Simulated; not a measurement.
# Cr4W2, LDA with spin-orbit coupling: a self-consistent calculation at fixed positions

Program: an electronic-structure code (development build), plane waves with its own PAW datasets. The cell is a known structure type with other elements put in, then strained and with its atoms displaced. It was generated, and needn't be a real material.

## Input

Lengths are in Å, energies in eV and positions fractional. Keys for the starting density, mixing and convergence are left out.

```yaml
crystal:
  lattice:
    - [3.460162, 0.036606, -0.03214]
    - [0.036606, 3.504423, 0.020677]
    - [-0.056757, 0.036515, 6.097128]
  atoms:
    - { symbol: Cr, position: [0.97406, 0.967442, 0.984428] }
    - { symbol: Cr, position: [0.515278, 0.537886, 0.013774] }
    - { symbol: Cr, position: [0.496472, 0.00806, 0.665815] }
    - { symbol: Cr, position: [0.996775, 0.506496, 0.315021] }
    - { symbol: W, position: [0.453902, 0.027671, 0.265964] }
    - { symbol: W, position: [0.978189, 0.518432, 0.711989] }
kpoints:
  mp_grid: { grid: [5, 5, 3], shift: [0.0, 0.5, 0.0] }
magnetization:
  noncollinear: true
  spin_orbit: true
scf:
  occupations: { method: fermi_dirac, width: 0.0871 }
hamiltonian:
  pseudopotentials: { kind: paw_fr }
  xc: lda
basis:
  ecutwfc: 420
```

## Result

- Free energy: -33593.8500 eV per cell, -5598.9750 eV per atom (its zero depends on the PAW datasets)
- Energy extrapolated to zero smearing: -33593.7429 eV per cell
- Valence electrons: 84
- k-points at the start of the run: 38
- Spin: spinor wavefunctions, with every site's spin moment under 0.01 μB

Electrons near each atom are the smooth valence density's integral over a sphere (radii in Å: Cr 1.40, W 1.40). The spheres may overlap, only waves up to 11 Å⁻¹ are summed, and the values aren't ionic charges.

| Atom | Electrons |
|---|---|
| Cr 1 | 14.70 |
| Cr 2 | 14.71 |
| Cr 3 | 14.16 |
| Cr 4 | 14.29 |
| W 5 | 13.29 |
| W 6 | 13.15 |

Long-wave Fourier components of the smooth valence density, as its integral over the cell times exp(-iG·r), in electrons:

| h k l | d, Å | Re | Im |
|---|---|---|---|
| 0 0 1 | 6.096 | 9.78 | -0.83 |
| 0 1 0 | 3.504 | 0.00 | 4.00 |
| 1 0 0 | 3.459 | 0.18 | 1.37 |
| 0 1 1 | 3.054 | -1.32 | 8.30 |
| 0 0 2 | 3.048 | -6.57 | -3.14 |
| 1 0 -1 | 3.033 | 2.78 | 3.30 |
| 0 1 -1 | 3.022 | 1.44 | 0.09 |
| 1 0 1 | 2.985 | -2.94 | 1.50 |
| 1 1 0 | 2.488 | -12.5 | -0.13 |
| 1 -1 0 | 2.436 | -10.4 | -4.19 |
| 0 1 2 | 2.314 | 0.99 | -2.50 |
| 1 0 -2 | 2.308 | -1.52 | -9.01 |
| 1 1 -1 | 2.308 | 23.9 | -0.44 |
| 1 1 1 | 2.300 | 21.7 | 0.73 |

This state isn't known to be the ground state.
